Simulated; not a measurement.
# Ga4Cd, a composed functional: a self-consistent calculation at fixed positions

Program: an electronic-structure code (development build), plane waves with its own PAW datasets. The cell is a known structure type with other elements put in, at an estimated volume. It was generated, and needn't be a real material.

## Input

Lengths are in Å, energies in eV and positions fractional. Keys for the starting density, mixing and convergence are left out.

```yaml
crystal:
  lattice:
    - [0.0, 4.330851, 0.0]
    - [4.330851, 0.0, 0.0]
    - [2.165425, 2.165425, -5.770372]
  atoms:
    - { symbol: Ga, position: [0.75, 0.25, 0.5] }
    - { symbol: Ga, position: [0.25, 0.75, 0.5] }
    - { symbol: Cd, position: [0.0, 0.0, 0.0] }
    - { symbol: Ga, position: [0.3888, 0.3888, 0.2224] }
    - { symbol: Ga, position: [0.6112, 0.6112, 0.7776] }
kpoints:
  mp_grid: { grid: [5, 5, 3], shift: [0.5, 0.5, 0.0] }
magnetization:
  spin_polarized: false
scf:
  occupations: { method: fermi_dirac, width: 0.0568 }
  lower_state_search: "off"
hamiltonian:
  pseudopotentials: { kind: paw }
  xc:
    exchange: { pbe: { weight: 1.0, kappa: 1.13, mu: 0.271 } }
    correlation: pbe
basis:
  ecutwfc: 420
```

## Result

- Free energy: -23543.9164 eV per cell, -4708.7833 eV per atom (its zero depends on the PAW datasets)
- Energy extrapolated to zero smearing: -23543.9044 eV per cell
- Valence electrons: 72
- k-points at the start of the run: 24
- Spin: not polarised

Electrons near each atom are the smooth valence density's integral over a sphere (radii in Å: Ga 1.40, Cd 1.40). The spheres may overlap, only waves up to 11 Å⁻¹ are summed, and the values aren't ionic charges.

| Atom | Electrons |
|---|---|
| Ga 1 | 11.93 |
| Ga 2 | 11.93 |
| Cd 3 | 18.59 |
| Ga 4 | 12.00 |
| Ga 5 | 12.00 |

Long-wave Fourier components of the smooth valence density, as its integral over the cell times exp(-iG·r), in electrons:

| h k l | d, Å | Re | Im |
|---|---|---|---|
| 0 0 1 | 5.770 | -1.40 | 0.00 |
| 0 1 0 | 4.055 | -0.15 | 0.00 |
| 0 1 1 | 4.055 | -0.15 | 0.00 |
| 1 0 0 | 4.055 | -0.15 | 0.00 |
| 1 0 1 | 4.055 | -0.15 | 0.00 |
| 1 1 1 | 3.062 | 13.6 | 0.00 |
| 1 -1 0 | 3.062 | 13.6 | 0.00 |
| 0 0 2 | 2.885 | 14.2 | 0.00 |
| 0 1 2 | 2.876 | 22.0 | 0.00 |
| 0 1 -1 | 2.876 | 22.0 | 0.00 |
| 1 0 2 | 2.876 | 22.0 | 0.00 |
| 1 0 -1 | 2.876 | 22.0 | 0.00 |
| 1 1 0 | 2.705 | 32.5 | 0.00 |
| 1 1 2 | 2.705 | 32.5 | 0.00 |

This state isn't known to be the ground state.
